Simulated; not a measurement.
# Y2Ni4, PBE: a self-consistent calculation at fixed positions

Program: an electronic-structure code (development build), plane waves with its own PAW datasets. The cell is a known structure type with other elements put in, then strained and with its atoms displaced. It was generated, and needn't be a real material.

## Input

Lengths are in Å, energies in eV and positions fractional. Keys for the starting density, mixing and convergence are left out.

```yaml
crystal:
  lattice:
    - [0.007878, 3.615565, 3.588277]
    - [3.587358, 0.02507, 3.571085]
    - [3.609987, 3.621002, 0.002441]
  atoms:
    - { symbol: "Y", position: [0.974224, 0.017802, 0.997449] }
    - { symbol: "Y", position: [0.239485, 0.267321, 0.250482] }
    - { symbol: Ni, position: [0.609507, 0.653747, 0.639618] }
    - { symbol: Ni, position: [0.175288, 0.637018, 0.572244] }
    - { symbol: Ni, position: [0.619845, 0.651497, 0.102347] }
    - { symbol: Ni, position: [0.623504, 0.121594, 0.612106] }
kpoints:
  mp_grid: { grid: [4, 5, 4], shift: [0.0, 0.0, 0.0] }
magnetization:
  spin_polarized: false
scf:
  occupations: { method: fermi_dirac }
  lower_state_search: "off"
hamiltonian:
  pseudopotentials: { kind: paw }
  xc: pbe
basis:
  ecutwfc: 420
```

## Result

- Free energy: -31058.4875 eV per cell, -5176.4146 eV per atom (its zero depends on the PAW datasets)
- Energy extrapolated to zero smearing: -31058.4211 eV per cell
- Valence electrons: 94
- k-points at the start of the run: 42
- Spin: not polarised

Electrons near each atom are the smooth valence density's integral over a sphere (radii in Å: Y 1.40, Ni 1.38). The spheres may overlap, only waves up to 11 Å⁻¹ are summed, and the values aren't ionic charges.

| Atom | Electrons |
|---|---|
| Y 1 | 9.05 |
| Y 2 | 9.05 |
| Ni 3 | 17.77 |
| Ni 4 | 17.75 |
| Ni 5 | 17.78 |
| Ni 6 | 17.77 |

Long-wave Fourier components of the smooth valence density, as its integral over the cell times exp(-iG·r), in electrons:

| h k l | d, Å | Re | Im |
|---|---|---|---|
| 1 1 1 | 4.162 | -11.9 | -16.9 |
| 0 0 1 | 4.159 | -16.0 | 12.3 |
| 1 0 0 | 4.150 | -19.7 | 11.4 |
| 0 1 0 | 4.124 | -10.3 | 18.4 |
| 1 0 1 | 3.606 | -1.47 | 0.56 |
| 0 1 1 | 3.595 | -1.38 | 1.04 |
| 1 1 0 | 3.578 | 1.98 | -0.34 |
| 1 1 2 | 2.557 | 8.38 | 7.31 |
| 2 1 1 | 2.547 | 9.15 | 8.58 |
| 1 0 -1 | 2.541 | 10.7 | 11.2 |
| 1 -1 0 | 2.535 | 7.81 | 10.8 |
| 0 1 -1 | 2.533 | 7.88 | -2.47 |
| 1 2 1 | 2.531 | 8.95 | -1.80 |
| 2 1 2 | 2.180 | 17.2 | -20.1 |

This state isn't known to be the ground state.
